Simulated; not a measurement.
# O2SeNd2, r2SCAN: a self-consistent calculation at fixed positions

Program: an electronic-structure code (development build), plane waves with its own PAW datasets. The cell is a known structure type with other elements put in, at an estimated volume. It was generated, and needn't be a real material.

## Input

Lengths are in Å, energies in eV and positions fractional. Keys for the starting density, mixing and convergence are left out.

```yaml
crystal:
  lattice:
    - [3.99641717, 0.0, 0.0]
    - [-1.99820809, 3.46100229, 0.0]
    - [0.0, 0.0, 6.87675419]
  atoms:
    - { symbol: O, position: [0.3333, 0.6667, 0.64] }
    - { symbol: O, position: [0.6667, 0.3333, 0.36] }
    - { symbol: Se, position: [0.0, 0.0, 0.0] }
    - { symbol: Nd, position: [0.3333, 0.6667, 0.29] }
    - { symbol: Nd, position: [0.6667, 0.3333, 0.71] }
kpoints:
  mp_grid: { grid: [5, 5, 3], shift: [0.0, 0.0, 0.0] }
magnetization:
  spin_polarized: false
scf:
  occupations: { method: fermi_dirac }
  lower_state_search: standard
hamiltonian:
  pseudopotentials: { kind: paw }
  xc: r2scan
basis:
  ecutwfc: 500
```

## Result

- Free energy: -21311.2461 eV per cell, -4262.2492 eV per atom (its zero depends on the PAW datasets)
- Energy extrapolated to zero smearing: -21310.9237 eV per cell
- Valence electrons: 56
- k-points at the start of the run: 24
- Spin: not polarised

Electrons near each atom are the smooth valence density's integral over a sphere (radii in Å: O 0.95, Se 1.40, Nd 1.40). The spheres may overlap, only waves up to 11 Å⁻¹ are summed, and the values aren't ionic charges.

| Atom | Electrons |
|---|---|
| O 1 | 5.70 |
| O 2 | 5.70 |
| Se 3 | 15.16 |
| Nd 4 | 11.53 |
| Nd 5 | 11.53 |

Long-wave Fourier components of the smooth valence density, as its integral over the cell times exp(-iG·r), in electrons:

| h k l | d, Å | Re | Im |
|---|---|---|---|
| 0 0 1 | 6.877 | 1.67 | 0.00 |
| 0 1 0 | 3.461 | -0.71 | 0.00 |
| 1 0 0 | 3.461 | -0.71 | 0.00 |
| 1 -1 0 | 3.461 | -0.73 | 0.00 |
| 0 0 2 | 3.438 | -3.29 | 0.00 |
| 0 1 1 | 3.091 | 21.0 | 0.00 |
| 0 1 -1 | 3.091 | 10.7 | 0.00 |
| 1 0 1 | 3.091 | 10.7 | 0.00 |
| 1 0 -1 | 3.091 | 21.0 | 0.00 |
| 1 -1 1 | 3.091 | 21.0 | 0.00 |
| 1 -1 -1 | 3.091 | 10.7 | 0.00 |
| 0 1 2 | 2.439 | 16.8 | 0.00 |
| 0 1 -2 | 2.439 | 11.7 | 0.00 |
| 1 0 2 | 2.439 | 11.7 | 0.00 |

This state isn't known to be the ground state.
